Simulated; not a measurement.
# S4Cs2Ni2, PBE: a self-consistent calculation at fixed positions

Program: an electronic-structure code (development build), plane waves with its own PAW datasets. The cell is a known structure type with other elements put in, then strained and with its atoms displaced. It was generated, and needn't be a real material.

## Input

Lengths are in Å, energies in eV and positions fractional. Keys for the starting density, mixing and convergence are left out.

```yaml
crystal:
  lattice:
    - [4.596751, -0.020333, -0.036465]
    - [-0.020333, 4.491026, -0.010658]
    - [-0.073201, -0.021395, 9.16952]
  atoms:
    - { symbol: S, position: [0.748683, 0.188543, 0.478235] }
    - { symbol: S, position: [0.290082, 0.737679, 0.500887] }
    - { symbol: S, position: [0.24471, 0.275562, 0.147761] }
    - { symbol: S, position: [0.740345, 0.698123, 0.825016] }
    - { symbol: Cs, position: [0.226512, 0.219129, 0.816491] }
    - { symbol: Cs, position: [0.773623, 0.718357, 0.190506] }
    - { symbol: Ni, position: [0.279655, 0.272461, 0.39437] }
    - { symbol: Ni, position: [0.847018, 0.704098, 0.578043] }
kpoints:
  mp_grid: { grid: [4, 4, 2], shift: [0.0, 0.5, 0.5] }
magnetization:
  spin_polarized: false
scf:
  occupations: { method: fermi_dirac }
  lower_state_search: "off"
hamiltonian:
  pseudopotentials: { kind: paw }
  xc: pbe
basis:
  ecutwfc: 420
```

## Result

- Free energy: -26631.7410 eV per cell, -3328.9676 eV per atom (its zero depends on the PAW datasets)
- Energy extrapolated to zero smearing: -26631.5700 eV per cell
- Valence electrons: 78
- k-points at the start of the run: 16
- Spin: not polarised

Electrons near each atom are the smooth valence density's integral over a sphere (radii in Å: S 1.32, Cs 1.40, Ni 1.38). The spheres may overlap, only waves up to 11 Å⁻¹ are summed, and the values aren't ionic charges.

| Atom | Electrons |
|---|---|
| S 1 | 5.24 |
| S 2 | 5.31 |
| S 3 | 5.26 |
| S 4 | 5.20 |
| Cs 5 | 6.75 |
| Cs 6 | 6.75 |
| Ni 7 | 17.57 |
| Ni 8 | 17.59 |

Long-wave Fourier components of the smooth valence density, as its integral over the cell times exp(-iG·r), in electrons:

| h k l | d, Å | Re | Im |
|---|---|---|---|
| 0 0 1 | 9.169 | -27.9 | -2.87 |
| 1 0 0 | 4.596 | 6.50 | -2.41 |
| 0 0 2 | 4.584 | 9.21 | 2.94 |
| 0 1 0 | 4.491 | -7.47 | -0.38 |
| 1 0 -1 | 4.135 | 8.40 | -5.62 |
| 1 0 1 | 4.083 | -16.4 | 5.43 |
| 0 1 -1 | 4.041 | 17.8 | -2.31 |
| 0 1 1 | 4.025 | -10.8 | -1.93 |
| 1 0 -2 | 3.272 | -19.3 | 11.4 |
| 1 -1 0 | 3.227 | 29.6 | -11.1 |
| 1 0 2 | 3.220 | 24.1 | -7.43 |
| 0 1 -2 | 3.216 | -26.1 | 1.08 |
| 0 1 2 | 3.200 | 23.7 | 5.70 |
| 1 1 0 | 3.198 | -33.0 | 7.55 |

This state isn't known to be the ground state.
